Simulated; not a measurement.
# Ba6N4Ge4, PBE: a self-consistent calculation at fixed positions

Program: an electronic-structure code (development build), plane waves with its own PAW datasets. The cell is strained, with displaced atoms. It was generated, and needn't be a real material.

## Input

Lengths are in Å, energies in eV and positions fractional. Keys for the starting density, mixing and convergence are left out.

```yaml
crystal:
  lattice:
    - [9.360868, 0.0172, 0.054231]
    - [0.007235, 3.975992, 0.007474]
    - [-3.888116, 0.009918, 9.205493]
  atoms:
    - { symbol: Ba, position: [0.061894, 0.217423, 0.192961] }
    - { symbol: Ba, position: [0.97672, 0.756858, 0.823124] }
    - { symbol: "N", position: [0.05542, 0.23187, 0.654715] }
    - { symbol: "N", position: [0.913403, 0.769674, 0.313132] }
    - { symbol: "N", position: [0.163996, 0.260612, 0.986995] }
    - { symbol: "N", position: [0.832098, 0.728253, 0.001214] }
    - { symbol: Ge, position: [0.239614, 0.233056, 0.836103] }
    - { symbol: Ge, position: [0.75099, 0.716225, 0.171612] }
    - { symbol: Ge, position: [0.423844, 0.282537, 0.45846] }
    - { symbol: Ge, position: [0.604624, 0.795999, 0.562857] }
    - { symbol: Ba, position: [0.626029, 0.176951, 0.875905] }
    - { symbol: Ba, position: [0.394837, 0.716413, 0.155451] }
    - { symbol: Ba, position: [0.801838, 0.221892, 0.441886] }
    - { symbol: Ba, position: [0.183962, 0.770059, 0.539532] }
kpoints:
  mp_grid: { grid: [2, 5, 2], shift: [0.5, 0.5, 0.0] }
magnetization:
  spin_polarized: false
scf:
  occupations: { method: fermi_dirac, width: 0.0695 }
  lower_state_search: "off"
hamiltonian:
  pseudopotentials: { kind: paw }
  xc: pbe
basis:
  ecutwfc: 420
```

## Result

- Free energy: -54419.6135 eV per cell, -3887.1153 eV per atom (its zero depends on the PAW datasets)
- Energy extrapolated to zero smearing: -54419.5792 eV per cell
- Valence electrons: 136
- k-points at the start of the run: 10
- Spin: not polarised

Electrons near each atom are the smooth valence density's integral over a sphere (radii in Å: Ba 1.40, N 1.02, Ge 1.40). The spheres may overlap, only waves up to 11 Å⁻¹ are summed, and the values aren't ionic charges.

| Atom | Electrons |
|---|---|
| Ba 1 | 7.44 |
| Ba 2 | 7.50 |
| N 3 | 4.76 |
| N 4 | 5.03 |
| N 5 | 4.78 |
| N 6 | 4.67 |
| Ge 7 | 13.33 |
| Ge 8 | 13.81 |
| Ge 9 | 12.95 |
| Ge 10 | 12.93 |
| Ba 11 | 7.41 |
| Ba 12 | 7.39 |
| Ba 13 | 7.51 |
| Ba 14 | 7.45 |

Long-wave Fourier components of the smooth valence density, as its integral over the cell times exp(-iG·r), in electrons:

| h k l | d, Å | Re | Im |
|---|---|---|---|
| 0 0 1 | 9.228 | -5.59 | -1.07 |
| 1 0 0 | 8.644 | 2.14 | 2.11 |
| 1 0 -1 | 8.031 | 0.46 | -2.46 |
| 1 0 1 | 5.365 | 29.2 | -0.25 |
| 1 0 -2 | 4.932 | -27.3 | -2.06 |
| 2 0 -1 | 4.661 | -35.1 | -1.51 |
| 0 0 2 | 4.614 | 10.3 | 0.29 |
| 2 0 0 | 4.322 | -9.57 | -5.33 |
| 2 0 -2 | 4.016 | 12.8 | 0.11 |
| 0 1 0 | 3.976 | 3.96 | 0.11 |
| 0 1 1 | 3.656 | 11.7 | 6.74 |
| 0 1 -1 | 3.647 | -16.6 | -5.30 |
| 1 1 0 | 3.619 | -29.7 | 1.65 |
| 1 -1 0 | 3.606 | 31.5 | 1.02 |

This state isn't known to be the ground state.
